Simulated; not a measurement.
# Ca2Sn6, a composed functional: a self-consistent calculation at fixed positions

Program: an electronic-structure code (development build), plane waves with its own PAW datasets. The cell is strained, with displaced atoms. It was generated, and needn't be a real material.

## Input

Lengths are in Å, energies in eV and positions fractional. Keys for the starting density, mixing and convergence are left out.

```yaml
crystal:
  lattice:
    - [9.652672, -0.073686, 0.111229]
    - [-0.036843, 4.706039, -0.089394]
    - [0.055615, -0.089394, 4.738191]
  atoms:
    - { symbol: Ca, position: [0.011314, 0.983074, 0.970458] }
    - { symbol: Ca, position: [0.511953, 0.009884, 0.028943] }
    - { symbol: Sn, position: [0.992288, 0.474662, 0.493494] }
    - { symbol: Sn, position: [0.5079, 0.53562, 0.486768] }
    - { symbol: Sn, position: [0.222708, 0.993992, 0.500621] }
    - { symbol: Sn, position: [0.754541, 0.018508, 0.536114] }
    - { symbol: Sn, position: [0.276324, 0.463539, 0.01737] }
    - { symbol: Sn, position: [0.737324, 0.550168, 0.016396] }
kpoints:
  mp_grid: { grid: [2, 4, 4], shift: [0.0, 0.0, 0.5] }
magnetization:
  spin_polarized: false
scf:
  occupations: { method: fermi_dirac }
  lower_state_search: "off"
hamiltonian:
  pseudopotentials: { kind: paw }
  xc: { exchange: pbe, correlation: pbe }
basis:
  ecutwfc: 420
```

## Result

- Free energy: -39781.5127 eV per cell, -4972.6891 eV per atom (its zero depends on the PAW datasets)
- Energy extrapolated to zero smearing: -39781.4597 eV per cell
- Valence electrons: 104
- k-points at the start of the run: 16
- Spin: not polarised

Electrons near each atom are the smooth valence density's integral over a sphere (radii in Å: Ca 1.40, Sn 1.40). The spheres may overlap, only waves up to 11 Å⁻¹ are summed, and the values aren't ionic charges.

| Atom | Electrons |
|---|---|
| Ca 1 | 8.50 |
| Ca 2 | 8.51 |
| Sn 3 | 12.19 |
| Sn 4 | 12.20 |
| Sn 5 | 12.19 |
| Sn 6 | 12.20 |
| Sn 7 | 12.17 |
| Sn 8 | 12.21 |

Long-wave Fourier components of the smooth valence density, as its integral over the cell times exp(-iG·r), in electrons:

| h k l | d, Å | Re | Im |
|---|---|---|---|
| 1 0 0 | 9.650 | -0.59 | 1.64 |
| 2 0 0 | 4.825 | -5.69 | -3.51 |
| 0 0 1 | 4.735 | -6.85 | -1.13 |
| 0 1 0 | 4.703 | -5.68 | 1.08 |
| 1 0 1 | 4.290 | -6.71 | 2.68 |
| 1 -1 0 | 4.253 | 8.24 | 1.81 |
| 1 0 -1 | 4.213 | -2.51 | -4.13 |
| 1 1 0 | 4.203 | 0.45 | -3.29 |
| 2 0 1 | 3.419 | -6.02 | 0.96 |
| 0 1 -1 | 3.401 | -5.51 | -3.87 |
| 2 -1 0 | 3.393 | -7.80 | -6.53 |
| 2 1 0 | 3.343 | -4.45 | -5.00 |
| 2 0 -1 | 3.341 | -6.02 | 3.50 |
| 0 1 1 | 3.276 | -5.00 | 5.96 |

This state isn't known to be the ground state.
